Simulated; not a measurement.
# Ge2Ti4O8, a composed functional: a self-consistent calculation at fixed positions

Program: an electronic-structure code (development build), plane waves with its own PAW datasets. The cell is a known structure type with other elements put in, at an estimated volume. It was generated, and needn't be a real material.

## Input

Lengths are in Å, energies in eV and positions fractional. Keys for the starting density, mixing and convergence are left out.

```yaml
crystal:
  lattice:
    - [0.0, 4.3173367, 4.3173367]
    - [4.3173367, 0.0, 4.3173367]
    - [4.3173367, 4.3173367, 0.0]
  atoms:
    - { symbol: Ge, position: [0.0, 0.0, 0.0] }
    - { symbol: Ge, position: [0.25, 0.25, 0.25] }
    - { symbol: Ti, position: [0.625, 0.625, 0.625] }
    - { symbol: Ti, position: [0.125, 0.625, 0.625] }
    - { symbol: Ti, position: [0.625, 0.625, 0.125] }
    - { symbol: Ti, position: [0.625, 0.125, 0.625] }
    - { symbol: O, position: [0.389, 0.389, 0.389] }
    - { symbol: O, position: [0.417, 0.861, 0.861] }
    - { symbol: O, position: [0.389, 0.389, 0.833] }
    - { symbol: O, position: [0.861, 0.417, 0.861] }
    - { symbol: O, position: [0.833, 0.389, 0.389] }
    - { symbol: O, position: [0.861, 0.861, 0.861] }
    - { symbol: O, position: [0.389, 0.833, 0.389] }
    - { symbol: O, position: [0.861, 0.861, 0.417] }
kpoints:
  mp_grid: { grid: [4, 4, 4], shift: [0.0, 0.0, 0.0] }
magnetization:
  spin_polarized: false
scf:
  occupations: { method: fermi_dirac }
  lower_state_search: "off"
hamiltonian:
  pseudopotentials: { kind: paw }
  xc: { exchange: rpw86, correlation: pbe }
basis:
  ecutwfc: 420
```

## Result

- Free energy: -23332.5459 eV per cell, -1666.6104 eV per atom (its zero depends on the PAW datasets)
- Energy extrapolated to zero smearing: -23332.3842 eV per cell
- Valence electrons: 124
- k-points at the start of the run: 8
- Spin: not polarised

Electrons near each atom are the smooth valence density's integral over a sphere (radii in Å: Ge 1.40, Ti 1.40, O 0.95). The spheres may overlap, only waves up to 11 Å⁻¹ are summed, and the values aren't ionic charges.

| Atom | Electrons |
|---|---|
| Ge 1 | 12.98 |
| Ge 2 | 12.98 |
| Ti 3 | 11.58 |
| Ti 4 | 11.58 |
| Ti 5 | 11.58 |
| Ti 6 | 11.58 |
| O 7 | 5.77 |
| O 8 | 5.77 |
| O 9 | 5.77 |
| O 10 | 5.77 |
| O 11 | 5.77 |
| O 12 | 5.77 |
| O 13 | 5.77 |
| O 14 | 5.77 |

Long-wave Fourier components of the smooth valence density, as its integral over the cell times exp(-iG·r), in electrons:

| h k l | d, Å | Re | Im |
|---|---|---|---|
| 0 0 1 | 4.985 | -5.89 | 5.89 |
| 0 1 0 | 4.985 | -5.89 | 5.89 |
| 1 0 0 | 4.985 | -5.89 | 5.89 |
| 1 1 1 | 4.985 | -5.89 | -5.89 |
| 0 1 -1 | 3.053 | 20.4 | 0.00 |
| 1 0 -1 | 3.053 | 20.4 | 0.00 |
| 1 1 2 | 3.053 | 20.4 | 0.00 |
| 1 -1 0 | 3.053 | 20.4 | 0.00 |
| 1 2 1 | 3.053 | 20.4 | 0.00 |
| 2 1 1 | 3.053 | 20.4 | 0.00 |
| 0 1 2 | 2.603 | 17.0 | 17.0 |
| 0 2 1 | 2.603 | 17.0 | 17.0 |
| 1 0 2 | 2.603 | 17.0 | 17.0 |
| 1 1 -1 | 2.603 | 17.0 | -17.0 |

This state isn't known to be the ground state.
